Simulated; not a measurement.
# Mg2S2, PBE: a self-consistent calculation at fixed positions

Program: an electronic-structure code (development build), plane waves with its own PAW datasets. The cell is strained, with displaced atoms. It was generated, and needn't be a real material.

## Input

Lengths are in Å, energies in eV and positions fractional. Keys for the starting density, mixing and convergence are left out.

```yaml
crystal:
  lattice:
    - [-2.594379, 5.141326, 2.565998]
    - [2.584922, -0.007973, 2.572487]
    - [2.580819, 2.565818, -0.00387]
  atoms:
    - { symbol: Mg, position: [0.997509, 0.008021, 0.028147] }
    - { symbol: Mg, position: [0.489353, 0.506354, 0.006947] }
    - { symbol: S, position: [0.23877, 0.766014, 0.464995] }
    - { symbol: S, position: [0.750125, 0.233621, 0.54046] }
kpoints:
  mp_grid: { grid: [3, 6, 6], shift: [0.0, 0.5, 0.5] }
magnetization:
  spin_polarized: false
scf:
  occupations: { method: fermi_dirac }
  lower_state_search: "off"
hamiltonian:
  pseudopotentials: { kind: paw }
  xc: pbe
basis:
  ecutwfc: 420
```

## Result

- Free energy: -5657.3329 eV per cell, -1414.3332 eV per atom (its zero depends on the PAW datasets)
- Energy extrapolated to zero smearing: -5657.3329 eV per cell
- Valence electrons: 32
- k-points at the start of the run: 54
- Spin: not polarised

Electrons near each atom are the smooth valence density's integral over a sphere (radii in Å: Mg 1.40, S 1.32). The spheres may overlap, only waves up to 11 Å⁻¹ are summed, and the values aren't ionic charges.

| Atom | Electrons |
|---|---|
| Mg 1 | 9.10 |
| Mg 2 | 9.00 |
| S 3 | 5.53 |
| S 4 | 5.50 |

Long-wave Fourier components of the smooth valence density, as its integral over the cell times exp(-iG·r), in electrons:

| h k l | d, Å | Re | Im |
|---|---|---|---|
| 1 0 0 | 5.951 | 0.38 | -0.42 |
| 0 1 1 | 3.111 | 0.65 | -1.04 |
| 0 1 0 | 3.107 | 0.61 | -0.07 |
| 1 0 1 | 3.101 | -1.67 | -1.35 |
| 1 -1 0 | 2.981 | 8.72 | 1.05 |
| 2 0 0 | 2.975 | 8.69 | 0.79 |
| 0 0 1 | 2.974 | 8.78 | -1.49 |
| 1 1 1 | 2.968 | 8.67 | -1.73 |
| 1 -1 -1 | 2.585 | 16.9 | 2.79 |
| 1 1 0 | 2.573 | 17.1 | 0.09 |
| 2 0 1 | 2.570 | 16.8 | -0.16 |
| 2 -1 0 | 2.370 | -0.48 | -0.61 |
| 1 0 -1 | 2.366 | 0.59 | 0.56 |
| 2 1 1 | 2.356 | -0.77 | -1.59 |

This state isn't known to be the ground state.
